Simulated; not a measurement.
# LaF2Au2, r2SCAN: a self-consistent calculation at fixed positions

Program: an electronic-structure code (development build), plane waves with its own PAW datasets. The cell is a known structure type with other elements put in, then strained and with its atoms displaced. It was generated, and needn't be a real material.

## Input

Lengths are in Å, energies in eV and positions fractional. Keys for the starting density, mixing and convergence are left out.

```yaml
crystal:
  lattice:
    - [0.004786, 4.274311, 0.000391]
    - [4.271822, 0.004786, 0.003641]
    - [2.134031, 2.139089, -5.026269]
  atoms:
    - { symbol: La, position: [0.982045, 0.022732, 0.017737] }
    - { symbol: F, position: [0.399519, 0.355911, 0.206506] }
    - { symbol: F, position: [0.61573, 0.627528, 0.791208] }
    - { symbol: Au, position: [0.747556, 0.247472, 0.48188] }
    - { symbol: Au, position: [0.241091, 0.719077, 0.51888] }
kpoints:
  mp_grid: { grid: [5, 5, 4], shift: [0.0, 0.5, 0.0] }
magnetization:
  spin_polarized: false
scf:
  occupations: { method: fermi_dirac, width: 0.0557 }
  lower_state_search: "off"
hamiltonian:
  pseudopotentials: { kind: paw }
  xc: r2scan
basis:
  ecutwfc: 500
```

## Result

- Free energy: -34211.7665 eV per cell, -6842.3533 eV per atom (its zero depends on the PAW datasets)
- Energy extrapolated to zero smearing: -34211.7531 eV per cell
- Valence electrons: 63
- k-points at the start of the run: 51
- Spin: not polarised

Electrons near each atom are the smooth valence density's integral over a sphere (radii in Å: La 1.40, F 0.96, Au 1.40). The spheres may overlap, only waves up to 11 Å⁻¹ are summed, and the values aren't ionic charges.

| Atom | Electrons |
|---|---|
| La 1 | 8.01 |
| F 2 | 6.68 |
| F 3 | 6.67 |
| Au 4 | 17.78 |
| Au 5 | 17.78 |

Long-wave Fourier components of the smooth valence density, as its integral over the cell times exp(-iG·r), in electrons:

| h k l | d, Å | Re | Im |
|---|---|---|---|
| 0 0 1 | 5.028 | -21.1 | -0.72 |
| 0 1 0 | 3.934 | -5.03 | -1.51 |
| 1 0 0 | 3.934 | -3.28 | 1.13 |
| 1 0 1 | 3.933 | -1.50 | 0.51 |
| 0 1 1 | 3.929 | -6.28 | -2.18 |
| 1 1 1 | 3.025 | -8.56 | -3.71 |
| 1 -1 0 | 3.018 | -8.69 | 1.61 |
| 0 1 -1 | 2.639 | 12.9 | 0.60 |
| 1 0 -1 | 2.638 | 4.14 | 0.37 |
| 1 0 2 | 2.638 | 2.15 | -0.60 |
| 0 1 2 | 2.635 | 7.55 | -0.70 |
| 1 1 0 | 2.594 | 23.4 | 2.71 |
| 1 1 2 | 2.591 | 27.7 | 2.08 |
| 1 -1 1 | 2.589 | 23.8 | -1.08 |

This state isn't known to be the ground state.
